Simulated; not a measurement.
# Th2Mg4, a composed functional: a self-consistent calculation at fixed positions

Program: an electronic-structure code (development build), plane waves with its own PAW datasets. The cell is strained, with displaced atoms. It was generated, and needn't be a real material.

## Input

Lengths are in Å, energies in eV and positions fractional. Keys for the starting density, mixing and convergence are left out.

```yaml
crystal:
  lattice:
    - [-0.009132, 4.270934, 4.249591]
    - [4.380861, -0.067307, 4.307766]
    - [4.359224, 4.307471, -0.045669]
  atoms:
    - { symbol: Th, position: [0.027031, 0.025011, 0.014909] }
    - { symbol: Th, position: [0.160483, 0.266745, 0.267499] }
    - { symbol: Mg, position: [0.643247, 0.662132, 0.625623] }
    - { symbol: Mg, position: [0.137065, 0.652481, 0.609687] }
    - { symbol: Mg, position: [0.609448, 0.607687, 0.09519] }
    - { symbol: Mg, position: [0.653413, 0.115153, 0.657223] }
kpoints:
  mp_grid: { grid: [4, 4, 4], shift: [0.0, 0.5, 0.0] }
magnetization:
  spin_polarized: false
scf:
  occupations: { method: fermi_dirac }
  lower_state_search: "off"
hamiltonian:
  pseudopotentials: { kind: paw }
  xc:
    exchange: { pbe: { weight: 1.0, kappa: 1.167, mu: 0.144 } }
    correlation: { pbe: { weight: 1.0, beta: 0.0794 } }
basis:
  ecutwfc: 420
```

## Result

- Free energy: -33806.5767 eV per cell, -5634.4295 eV per atom (its zero depends on the PAW datasets)
- Energy extrapolated to zero smearing: -33806.4818 eV per cell
- Valence electrons: 64
- k-points at the start of the run: 32
- Spin: not polarised

Electrons near each atom are the smooth valence density's integral over a sphere (radii in Å: Th 1.40, Mg 1.40). The spheres may overlap, only waves up to 11 Å⁻¹ are summed, and the values aren't ionic charges.

| Atom | Electrons |
|---|---|
| Th 1 | 8.52 |
| Th 2 | 8.53 |
| Mg 3 | 8.95 |
| Mg 4 | 8.96 |
| Mg 5 | 9.00 |
| Mg 6 | 8.99 |

Long-wave Fourier components of the smooth valence density, as its integral over the cell times exp(-iG·r), in electrons:

| h k l | d, Å | Re | Im |
|---|---|---|---|
| 0 1 0 | 5.060 | -2.82 | 5.08 |
| 0 0 1 | 5.027 | -3.45 | 5.47 |
| 1 0 0 | 4.969 | 0.44 | 4.92 |
| 1 1 1 | 4.955 | -5.77 | -9.26 |
| 0 1 1 | 4.375 | -3.90 | -0.46 |
| 1 0 1 | 4.322 | -6.08 | -4.43 |
| 1 1 0 | 4.301 | 2.23 | -4.80 |
| 0 1 -1 | 3.086 | 7.64 | -5.07 |
| 1 -1 0 | 3.085 | 7.14 | 4.17 |
| 1 2 1 | 3.071 | 7.07 | 5.79 |
| 1 1 2 | 3.064 | 7.67 | -6.36 |
| 1 0 -1 | 3.063 | 6.91 | 3.33 |
| 2 1 1 | 3.012 | 4.48 | 5.58 |
| 0 2 1 | 2.644 | 18.0 | 5.17 |

This state isn't known to be the ground state.
